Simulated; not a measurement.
# Bi4I4S4, a composed functional: a self-consistent calculation at fixed positions

Program: an electronic-structure code (development build), plane waves with its own PAW datasets. The cell is strained, with displaced atoms. It was generated, and needn't be a real material.

## Input

Lengths are in Å, energies in eV and positions fractional. Keys for the starting density, mixing and convergence are left out.

```yaml
crystal:
  lattice:
    - [8.564694, 0.006503, -0.041465]
    - [0.007802, 10.234426, 0.098026]
    - [-0.020291, 0.039983, 4.199038]
  atoms:
    - { symbol: Bi, position: [0.12045, 0.121363, 0.230267] }
    - { symbol: Bi, position: [0.874423, 0.869153, 0.736753] }
    - { symbol: Bi, position: [0.627854, 0.366455, 0.234516] }
    - { symbol: Bi, position: [0.371423, 0.6255, 0.737363] }
    - { symbol: I, position: [0.473396, 0.82536, 0.24825] }
    - { symbol: I, position: [0.521195, 0.189968, 0.732546] }
    - { symbol: I, position: [0.985189, 0.691956, 0.268516] }
    - { symbol: I, position: [0.021085, 0.304167, 0.753117] }
    - { symbol: S, position: [0.830439, 0.029619, 0.271778] }
    - { symbol: S, position: [0.177921, 0.964299, 0.759106] }
    - { symbol: S, position: [0.318442, 0.459432, 0.263212] }
    - { symbol: S, position: [0.679121, 0.535621, 0.751222] }
kpoints:
  mp_grid: { grid: [2, 2, 4], shift: [0.0, 0.5, 0.5] }
magnetization:
  spin_polarized: false
scf:
  occupations: { method: fermi_dirac }
  lower_state_search: "off"
hamiltonian:
  pseudopotentials: { kind: paw }
  xc:
    exchange: { pbe: { weight: 1.0, kappa: 1.22, mu: 0.1074 } }
    correlation: pbe
basis:
  ecutwfc: 420
```

## Result

- Free energy: -81946.0363 eV per cell, -6828.8364 eV per atom (its zero depends on the PAW datasets)
- Energy extrapolated to zero smearing: -81946.0357 eV per cell
- Valence electrons: 152
- k-points at the start of the run: 8
- Spin: not polarised

Electrons near each atom are the smooth valence density's integral over a sphere (radii in Å: Bi 1.40, I 1.40, S 1.32). The spheres may overlap, only waves up to 11 Å⁻¹ are summed, and the values aren't ionic charges.

| Atom | Electrons |
|---|---|
| Bi 1 | 12.75 |
| Bi 2 | 12.72 |
| Bi 3 | 12.68 |
| Bi 4 | 12.64 |
| I 5 | 15.07 |
| I 6 | 15.12 |
| I 7 | 15.11 |
| I 8 | 15.12 |
| S 9 | 5.27 |
| S 10 | 5.23 |
| S 11 | 5.17 |
| S 12 | 5.18 |

Long-wave Fourier components of the smooth valence density, as its integral over the cell times exp(-iG·r), in electrons:

| h k l | d, Å | Re | Im |
|---|---|---|---|
| 0 1 0 | 10.233 | 2.67 | -0.63 |
| 1 0 0 | 8.564 | 1.17 | -1.05 |
| 1 1 0 | 6.573 | 12.4 | 1.01 |
| 1 -1 0 | 6.562 | 9.88 | -1.32 |
| 0 2 0 | 5.117 | -24.7 | 1.75 |
| 1 2 0 | 4.396 | -20.5 | -3.48 |
| 1 -2 0 | 4.389 | 17.0 | 1.26 |
| 2 0 0 | 4.282 | 39.5 | -0.01 |
| 0 0 1 | 4.198 | -2.49 | 0.11 |
| 2 1 0 | 3.953 | -35.0 | -0.66 |
| 2 -1 0 | 3.948 | 40.5 | 1.59 |
| 0 1 1 | 3.910 | 14.0 | -4.27 |
| 0 1 -1 | 3.858 | -13.5 | -0.97 |
| 1 0 -1 | 3.784 | 0.75 | -0.48 |

This state isn't known to be the ground state.
